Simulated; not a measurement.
# HoTe, PBE: a self-consistent calculation at fixed positions

Program: an electronic-structure code (development build), plane waves with its own PAW datasets. The cell is a known structure type with other elements put in, then strained and with its atoms displaced. It was generated, and needn't be a real material.

## Input

Lengths are in Å, energies in eV and positions fractional. Keys for the starting density, mixing and convergence are left out.

```yaml
crystal:
  lattice:
    - [-0.000226, 3.230984, 3.196949]
    - [3.235752, -0.0154, 3.212123]
    - [3.114507, 3.124913, 0.105845]
  atoms:
    - { symbol: Ho, position: [0.004889, 0.028232, 0.023548] }
    - { symbol: Te, position: [0.424417, 0.601939, 0.421331] }
kpoints:
  mp_grid: { grid: [5, 5, 5], shift: [0.5, 0.0, 0.5] }
magnetization:
  spin_polarized: false
scf:
  occupations: { method: fermi_dirac }
  lower_state_search: "off"
hamiltonian:
  pseudopotentials: { kind: paw }
  xc: pbe
basis:
  ecutwfc: 420
```

## Result

- Free energy: -18299.3735 eV per cell, -9149.6868 eV per atom (its zero depends on the PAW datasets)
- Energy extrapolated to zero smearing: -18299.0229 eV per cell
- Valence electrons: 37
- k-points at the start of the run: 63
- Spin: not polarised

Electrons near each atom are the smooth valence density's integral over a sphere (radii in Å: Ho 1.40, Te 1.40). The spheres may overlap, only waves up to 11 Å⁻¹ are summed, and the values aren't ionic charges.

| Atom | Electrons |
|---|---|
| Ho 1 | 19.03 |
| Te 2 | 14.34 |

Long-wave Fourier components of the smooth valence density, as its integral over the cell times exp(-iG·r), in electrons:

| h k l | d, Å | Re | Im |
|---|---|---|---|
| 0 1 0 | 3.718 | 6.25 | 3.97 |
| 1 1 1 | 3.695 | 3.91 | -8.99 |
| 1 0 0 | 3.694 | 5.50 | -5.59 |
| 0 0 1 | 3.533 | 5.41 | -7.36 |
| 1 0 1 | 3.183 | 19.5 | 5.64 |
| 0 1 1 | 3.172 | 23.2 | -5.96 |
| 1 1 0 | 3.149 | 23.5 | -4.53 |
| 1 -1 0 | 2.292 | 14.0 | 7.94 |
| 1 2 1 | 2.280 | 16.2 | -7.74 |
| 2 1 1 | 2.272 | 14.9 | 0.92 |
| 0 1 -1 | 2.206 | 13.4 | -6.41 |
| 1 1 2 | 2.204 | 13.8 | -0.17 |
| 1 0 -1 | 2.192 | 17.2 | 1.11 |
| 0 2 1 | 1.949 | 4.08 | -0.36 |

This state isn't known to be the ground state.
